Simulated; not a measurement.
# Pd2Pb4, PBE: a self-consistent calculation at fixed positions

Program: an electronic-structure code (development build), plane waves with its own PAW datasets. The cell is a known structure type with other elements put in, then strained and with its atoms displaced. It was generated, and needn't be a real material.

## Input

Lengths are in Å, energies in eV and positions fractional. Keys for the starting density, mixing and convergence are left out.

```yaml
crystal:
  lattice:
    - [-3.346296, 3.351682, 2.935977]
    - [3.38586, -3.386799, 3.02084]
    - [3.30849, 3.348993, -2.975882]
  atoms:
    - { symbol: Pd, position: [0.265861, 0.261812, 0.004444] }
    - { symbol: Pd, position: [0.750163, 0.761112, 0.982854] }
    - { symbol: Pb, position: [0.62555, 0.143401, 0.814636] }
    - { symbol: Pb, position: [0.128901, 0.339819, 0.492642] }
    - { symbol: Pb, position: [0.328079, 0.795886, 0.193339] }
    - { symbol: Pb, position: [0.853001, 0.670783, 0.474184] }
kpoints:
  mp_grid: { grid: [4, 4, 4], shift: [0.0, 0.5, 0.0] }
magnetization:
  spin_polarized: false
scf:
  occupations: { method: fermi_dirac }
  lower_state_search: "off"
hamiltonian:
  pseudopotentials: { kind: paw }
  xc: pbe
basis:
  ecutwfc: 420
```

## Result

- Free energy: -61571.7828 eV per cell, -10261.9638 eV per atom (its zero depends on the PAW datasets)
- Energy extrapolated to zero smearing: -61571.7344 eV per cell
- Valence electrons: 92
- k-points at the start of the run: 32
- Spin: not polarised

Electrons near each atom are the smooth valence density's integral over a sphere (radii in Å: Pd 1.40, Pb 1.40). The spheres may overlap, only waves up to 11 Å⁻¹ are summed, and the values aren't ionic charges.

| Atom | Electrons |
|---|---|
| Pd 1 | 17.33 |
| Pd 2 | 17.28 |
| Pb 3 | 12.10 |
| Pb 4 | 12.08 |
| Pb 5 | 12.10 |
| Pb 6 | 12.11 |

Long-wave Fourier components of the smooth valence density, as the integral over the cell of the density times exp(-iG·r), in electrons:

| h k l | d, Å | Re | Im |
|---|---|---|---|
| 1 -1 0 | 4.762 | 16.1 | 2.21 |
| 0 0 1 | 4.709 | 16.8 | -1.19 |
| 0 1 0 | 4.479 | -1.16 | 2.14 |
| 0 1 -1 | 4.478 | -1.89 | -4.34 |
| 1 0 0 | 4.426 | -0.26 | -0.93 |
| 1 0 -1 | 4.421 | -2.94 | 2.41 |
| 1 -1 1 | 3.350 | 15.1 | 0.58 |
| 1 -1 -1 | 3.347 | 12.2 | -0.21 |
| 1 1 -1 | 2.978 | 5.34 | 7.83 |
| 1 -2 1 | 2.704 | 25.0 | 0.68 |
| 1 -2 0 | 2.703 | -16.1 | -0.54 |
| 0 1 1 | 2.673 | 18.6 | 2.70 |
| 0 1 -2 | 2.672 | -14.4 | -2.10 |
| 2 -1 0 | 2.668 | 19.3 | 2.78 |

This state isn't known to be the ground state.
